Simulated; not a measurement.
# F2Sr2Se2Cu2, a composed functional: a self-consistent calculation at fixed positions

Program: an electronic-structure code (development build), plane waves with its own PAW datasets. The cell matches entry 1528748 of the Crystallography Open Database, at 0.974 times its volume per atom.

## Input

Lengths are in Å, energies in eV and positions fractional. Keys for the starting density, mixing and convergence are left out.

```yaml
crystal:
  lattice:
    - [4.027335, 0.0, 0.0]
    - [0.0, 4.027335, 0.0]
    - [0.0, 0.0, 8.764384]
  atoms:
    - { symbol: F, position: [0.25, 0.75, 0.5] }
    - { symbol: F, position: [0.75, 0.25, 0.5] }
    - { symbol: Sr, position: [0.25, 0.25, 0.1601] }
    - { symbol: Sr, position: [0.75, 0.75, 0.8399] }
    - { symbol: Se, position: [0.25, 0.25, 0.6708] }
    - { symbol: Se, position: [0.75, 0.75, 0.3292] }
    - { symbol: Cu, position: [0.25, 0.75, 0.0] }
    - { symbol: Cu, position: [0.75, 0.25, 0.0] }
kpoints:
  mp_grid: { grid: [5, 5, 2], shift: [0.5, 0.5, 0.0] }
magnetization:
  spin_polarized: false
scf:
  occupations: { method: fermi_dirac }
  lower_state_search: "off"
hamiltonian:
  pseudopotentials: { kind: paw }
  xc: { exchange: { slater: 0.26, b88: 0.74 }, correlation: pbe }
basis:
  ecutwfc: 420
```

## Result

- Free energy: -32733.3466 eV per cell, -4091.6683 eV per atom (its zero depends on the PAW datasets)
- Energy extrapolated to zero smearing: -32733.1971 eV per cell
- Valence electrons: 104
- k-points at the start of the run: 12
- Spin: not polarised

Electrons near each atom are the smooth valence density's integral over a sphere (radii in Å: F 0.96, Sr 1.40, Se 1.40, Cu 1.40). The spheres may overlap, only waves up to 11 Å⁻¹ are summed, and the values aren't ionic charges.

| Atom | Electrons |
|---|---|
| F 1 | 6.56 |
| F 2 | 6.56 |
| Sr 3 | 8.46 |
| Sr 4 | 8.46 |
| Se 5 | 14.59 |
| Se 6 | 14.59 |
| Cu 7 | 18.73 |
| Cu 8 | 18.73 |

Long-wave Fourier components of the smooth valence density, as its integral over the cell times exp(-iG·r), in electrons:

| h k l | d, Å | Re | Im |
|---|---|---|---|
| 0 0 1 | 8.764 | 18.0 | 0.00 |
| 0 0 2 | 4.382 | 25.8 | 0.00 |
| 0 1 1 | 3.659 | 11.7 | 0.00 |
| 0 1 -1 | 3.659 | -11.7 | 0.00 |
| 1 0 1 | 3.659 | 11.7 | 0.00 |
| 1 0 -1 | 3.659 | -11.7 | 0.00 |
| 0 1 2 | 2.965 | -26.1 | 0.00 |
| 0 1 -2 | 2.965 | 26.1 | 0.00 |
| 1 0 2 | 2.965 | -26.1 | 0.00 |
| 1 0 -2 | 2.965 | 26.1 | 0.00 |
| 0 0 3 | 2.921 | 30.3 | 0.00 |
| 1 1 0 | 2.848 | 9.60 | 0.00 |
| 1 -1 0 | 2.848 | -9.60 | 0.00 |
| 1 1 1 | 2.708 | 22.6 | 0.00 |

This state isn't known to be the ground state.
